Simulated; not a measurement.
# SLa, a composed functional with spin-orbit coupling: a self-consistent calculation at fixed positions

Program: an electronic-structure code (development build), plane waves with its own PAW datasets. The cell is a known structure type with other elements put in, at an estimated volume. It was generated, and needn't be a real material.

## Input

Lengths are in Å, energies in eV and positions fractional. Keys for the starting density, mixing and convergence are left out.

```yaml
crystal:
  lattice:
    - [0.0, 2.856286, 2.856286]
    - [2.856286, 0.0, 2.856286]
    - [2.856286, 2.856286, 0.0]
  atoms:
    - { symbol: S, position: [0.0, 0.0, 0.0] }
    - { symbol: La, position: [0.5, 0.5, 0.5] }
kpoints:
  mp_grid: { grid: [3, 3, 3], shift: [0, 0, 0] }
magnetization:
  noncollinear: true
  spin_orbit: true
scf:
  occupations: { method: fermi_dirac }
hamiltonian:
  pseudopotentials: { kind: paw_fr }
  xc:
    exchange: pbe
    correlation: pbe
    exx: { coeff: 0.347, omega: 0.187 }
basis:
  ecutwfc: 420
```

## Result

The hybrid ran on the mesh above. Its free energy and density were then corrected to a 6×6×6 mesh, by adding the change that a PBE run showed between the two meshes.

- Free energy: -7159.5272 eV per cell, -3579.7636 eV per atom (its zero depends on the PAW datasets)
- Valence electrons: 17
- k-points at the start of the run: 4
- Spin: spinor wavefunctions, with every site's spin moment under 0.01 μB

Electrons near each atom are the smooth valence density's integral over a sphere (radii in Å: S 1.32, La 1.40). The spheres may overlap, only waves up to 11 Å⁻¹ are summed, and the values aren't ionic charges.

| Atom | Electrons |
|---|---|
| S 1 | 5.56 |
| La 2 | 8.25 |

Long-wave Fourier components of the smooth valence density, as its integral over the cell times exp(-iG·r), in electrons:

| h k l | d, Å | Re | Im |
|---|---|---|---|
| 0 0 1 | 3.298 | -1.52 | 0.00 |
| 0 1 0 | 3.298 | -1.52 | 0.00 |
| 1 0 0 | 3.298 | -1.52 | 0.00 |
| 1 1 1 | 3.298 | -1.52 | 0.00 |
| 0 1 1 | 2.856 | 6.07 | 0.00 |
| 1 0 1 | 2.856 | 6.07 | 0.00 |
| 1 1 0 | 2.856 | 6.07 | 0.00 |
| 1 2 1 | 2.020 | 2.27 | 0.00 |
| 2 1 1 | 2.020 | 2.27 | 0.00 |
| 0 1 -1 | 2.020 | 2.27 | 0.00 |
| 1 0 -1 | 2.020 | 2.27 | 0.00 |
| 1 1 2 | 2.020 | 2.27 | 0.00 |
| 1 -1 0 | 2.020 | 2.27 | 0.00 |
| 0 1 2 | 1.722 | -0.41 | 0.00 |

This state isn't known to be the ground state.
